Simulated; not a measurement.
# MnBr2, a composed functional: a self-consistent calculation at fixed positions

Program: an electronic-structure code (development build), plane waves with its own PAW datasets. The cell is a known structure type with other elements put in, at an estimated volume. It was generated, and needn't be a real material.

## Input

Lengths are in Å, energies in eV and positions fractional. Keys for the starting density, mixing and convergence are left out.

```yaml
crystal:
  lattice:
    - [1.89028965, 3.27407703, 0.0]
    - [-1.89028965, 3.27407703, 0.0]
    - [0.0, -2.18271535, 5.95640249]
  atoms:
    - { symbol: Mn, position: [0.0, 0.0, 0.0], spin: 4.5 }
    - { symbol: Br, position: [0.25, 0.25, 0.75] }
    - { symbol: Br, position: [0.75, 0.75, 0.25] }
kpoints:
  mp_grid: { grid: [3, 3, 2], shift: [0, 0, 0] }
magnetization:
  spin_polarized: true
scf:
  occupations: { method: gaussian, width: 0.2173 }
hamiltonian:
  pseudopotentials: { kind: paw }
  xc:
    exchange: pbe
    correlation: pbe
    exx: { coeff: 0.151, omega: 0.209 }
basis:
  ecutwfc: 420
```

## Result

The hybrid ran on the mesh above. Its free energy and density were then corrected to a 6×6×3 mesh, by adding the change that a PBE run showed between the two meshes.

- Free energy: -9470.0338 eV per cell, -3156.6779 eV per atom (its zero depends on the PAW datasets)
- Valence electrons: 29
- k-points at the start of the run: 8
- Spin: collinear
- Total spin moment of the cell: about 5.0 μB

Electrons near each atom are the smooth valence density's integral over a sphere (radii in Å: Mn 1.40, Br 1.40). The spheres may overlap, only waves up to 11 Å⁻¹ are summed, and the values aren't ionic charges. The spin moments are the program's own, from other spheres that don't overlap.

| Atom | Electrons | Spin moment, μB |
|---|---|---|
| Mn 1 | 13.91 | 4.47 |
| Br 2 | 6.17 | 0.10 |
| Br 3 | 6.17 | 0.10 |

Long-wave Fourier components of the smooth valence density, as its integral over the cell times exp(-iG·r), in electrons:

| h k l | d, Å | Re | Im |
|---|---|---|---|
| 0 0 1 | 5.956 | 13.3 | 0.00 |
| 1 1 -1 | 3.220 | 10.7 | 0.00 |
| 0 1 0 | 3.220 | 10.7 | 0.00 |
| 1 0 0 | 3.220 | 10.7 | 0.00 |
| 0 1 -1 | 3.074 | 4.43 | 0.00 |
| 1 1 0 | 3.074 | 4.43 | 0.00 |
| 1 0 -1 | 3.074 | 4.43 | 0.00 |
| 0 0 2 | 2.978 | 4.64 | 0.00 |
| 0 1 1 | 2.641 | 13.9 | 0.00 |
| 1 1 -2 | 2.641 | 13.9 | 0.00 |
| 1 0 1 | 2.641 | 13.9 | 0.00 |
| 0 1 -2 | 2.414 | 8.84 | 0.00 |
| 1 0 -2 | 2.414 | 8.84 | 0.00 |
| 1 1 1 | 2.414 | 8.85 | 0.00 |

This state isn't known to be the ground state.
